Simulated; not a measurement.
# Bi2Fe2O6, PBE +U: a self-consistent calculation at fixed positions

Program: an electronic-structure code (development build), plane waves with its own PAW datasets. The cell matches entry 2102913 of the Crystallography Open Database, at 0.973 times its volume per atom.

## Input

Lengths are in Å, energies in eV and positions fractional. Keys for the starting density, mixing and convergence are left out.

```yaml
crystal:
  lattice:
    - [2.77385155, 1.60148139, 4.6036247]
    - [-2.77385155, 1.60148139, 4.6036247]
    - [0.0, -3.20296277, 4.6036247]
  atoms:
    - { symbol: Bi, position: [0.0, 0.0, 0.0] }
    - { symbol: Bi, position: [0.5, 0.5, 0.5] }
    - { symbol: Fe, position: [0.22125, 0.22125, 0.22125] }
    - { symbol: Fe, position: [0.72125, 0.72125, 0.72125] }
    - { symbol: O, position: [0.40118, 0.52208, 0.93598] }
    - { symbol: O, position: [0.93598, 0.40118, 0.52208] }
    - { symbol: O, position: [0.52208, 0.93598, 0.40118] }
    - { symbol: O, position: [0.43598, 0.02208, 0.90118] }
    - { symbol: O, position: [0.02208, 0.90118, 0.43598] }
    - { symbol: O, position: [0.90118, 0.43598, 0.02208] }
kpoints:
  mp_grid: { grid: [4, 4, 4], shift: [0.5, 0.5, 0.5] }
magnetization:
  spin_polarized: true
scf:
  occupations: { method: fermi_dirac }
hamiltonian:
  pseudopotentials: { kind: paw }
  xc: pbe
  hubbard:
    projectors: all-electron-ortho-atomic
    sites: [{ species: Fe, l: d, u: 7.06, j: 0.72 }]
basis:
  ecutwfc: 420
```

## Result

- Free energy: -37150.8790 eV per cell, -3715.0879 eV per atom (its zero depends on the PAW datasets)
- Energy extrapolated to zero smearing: -37150.8790 eV per cell
- Valence electrons: 98
- k-points at the start of the run: 32 (the crystal's symmetry wasn't imposed)
- Spin: collinear
- Total spin moment of the cell: about 0.0 μB

Electrons near each atom are the smooth valence density's integral over a sphere (radii in Å: Bi 1.40, Fe 1.40, O 0.95). The spheres may overlap, only waves up to 11 Å⁻¹ are summed, and the values aren't ionic charges. The spin moments are the program's own, from other spheres that don't overlap.

| Atom | Electrons | Spin moment, μB |
|---|---|---|
| Bi 1 | 12.67 | 0.00 |
| Bi 2 | 12.67 | 0.00 |
| Fe 3 | 15.89 | 3.86 |
| Fe 4 | 15.89 | -3.86 |
| O 5 | 5.71 | 0.04 |
| O 6 | 5.71 | 0.04 |
| O 7 | 5.71 | 0.04 |
| O 8 | 5.71 | -0.04 |
| O 9 | 5.71 | -0.04 |
| O 10 | 5.71 | -0.04 |

Long-wave Fourier components of the smooth valence density, as its integral over the cell times exp(-iG·r), in electrons:

| h k l | d, Å | Re | Im |
|---|---|---|---|
| 0 1 1 | 3.944 | -10.0 | -15.6 |
| 1 0 1 | 3.944 | -10.0 | -15.6 |
| 1 1 0 | 3.944 | -10.0 | -15.6 |
| 1 2 1 | 2.804 | 26.2 | 8.13 |
| 2 1 1 | 2.804 | 26.2 | 8.13 |
| 1 1 2 | 2.804 | 26.2 | 8.13 |
| 1 -1 0 | 2.774 | 26.2 | 0.00 |
| 0 1 -1 | 2.774 | 26.2 | 0.00 |
| 1 0 -1 | 2.774 | 26.2 | 0.00 |
| 0 2 1 | 2.376 | 8.26 | -6.70 |
| 2 0 1 | 2.376 | -8.26 | 6.70 |
| 1 2 0 | 2.376 | -8.26 | 6.70 |
| 2 1 0 | 2.376 | 8.26 | -6.70 |
| 0 1 2 | 2.376 | -8.26 | 6.70 |

This state isn't known to be the ground state.
